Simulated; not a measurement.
# B2Be4O6F2, PBE: a self-consistent calculation at fixed positions

Program: an electronic-structure code (development build), plane waves with its own PAW datasets. The cell is strained, with displaced atoms. It was generated, and needn't be a real material.

## Input

Lengths are in Å, energies in eV and positions fractional. Keys for the starting density, mixing and convergence are left out.

```yaml
crystal:
  lattice:
    - [4.492112, -0.014222, -0.004194]
    - [-2.258373, 3.933257, 0.020661]
    - [-2.258015, 1.355964, 8.533421]
  atoms:
    - { symbol: B, position: [0.757029, 0.246114, 0.260555] }
    - { symbol: B, position: [0.267162, 0.761596, 0.757039] }
    - { symbol: Be, position: [0.421241, 0.565325, 0.314335] }
    - { symbol: Be, position: [0.058753, 0.948972, 0.175101] }
    - { symbol: Be, position: [0.5531, 0.419593, 0.692856] }
    - { symbol: Be, position: [0.89151, 0.048307, 0.805896] }
    - { symbol: O, position: [0.047707, 0.242953, 0.253635] }
    - { symbol: O, position: [0.776876, 0.60332, 0.250196] }
    - { symbol: O, position: [0.451808, 0.963736, 0.24488] }
    - { symbol: O, position: [0.936377, 0.757864, 0.748399] }
    - { symbol: O, position: [0.271627, 0.452067, 0.735601] }
    - { symbol: O, position: [0.543367, 0.059331, 0.762915] }
    - { symbol: F, position: [0.516576, 0.517002, 0.490031] }
    - { symbol: F, position: [0.980332, 0.96223, 0.999583] }
kpoints:
  mp_grid: { grid: [5, 5, 2], shift: [0.0, 0.5, 0.5] }
magnetization:
  spin_polarized: false
scf:
  occupations: { method: fermi_dirac }
  lower_state_search: "off"
hamiltonian:
  pseudopotentials: { kind: paw }
  xc: pbe
basis:
  ecutwfc: 420
```

## Result

- Free energy: -5721.0974 eV per cell, -408.6498 eV per atom (its zero depends on the PAW datasets)
- Energy extrapolated to zero smearing: -5721.0974 eV per cell
- Valence electrons: 64
- k-points at the start of the run: 25
- Spin: not polarised

Electrons near each atom are the smooth valence density's integral over a sphere (radii in Å: B 1.15, Be 1.31, O 0.95, F 0.96). The spheres may overlap, only waves up to 11 Å⁻¹ are summed, and the values aren't ionic charges.

| Atom | Electrons |
|---|---|
| B 1 | 5.12 |
| B 2 | 4.96 |
| Be 3 | 4.45 |
| Be 4 | 4.97 |
| Be 5 | 4.69 |
| Be 6 | 4.10 |
| O 7 | 6.01 |
| O 8 | 5.87 |
| O 9 | 6.00 |
| O 10 | 5.90 |
| O 11 | 5.91 |
| O 12 | 6.11 |
| F 13 | 6.80 |
| F 14 | 6.81 |

Long-wave Fourier components of the smooth valence density, as the integral over the cell of the density times exp(-iG·r), in electrons:

| h k l | d, Å | Re | Im |
|---|---|---|---|
| 0 0 1 | 8.525 | -0.05 | -0.47 |
| 0 0 2 | 4.262 | -25.2 | 0.81 |
| 0 1 0 | 3.875 | 1.31 | 2.98 |
| 1 -1 -1 | 3.868 | -1.29 | -1.20 |
| 1 0 0 | 3.846 | -0.22 | 1.84 |
| 0 1 1 | 3.763 | 9.43 | 0.54 |
| 1 -1 0 | 3.732 | 9.34 | -1.02 |
| 1 0 -1 | 3.717 | 6.78 | 2.31 |
| 1 -1 -2 | 3.345 | 15.2 | 0.17 |
| 0 1 -1 | 3.332 | 17.3 | 1.43 |
| 1 0 1 | 3.327 | 16.8 | -1.02 |
| 0 1 2 | 3.129 | -1.07 | 1.59 |
| 1 -1 1 | 3.097 | -0.32 | -1.28 |
| 1 0 -2 | 3.091 | 1.39 | 1.82 |

This state isn't known to be the ground state.
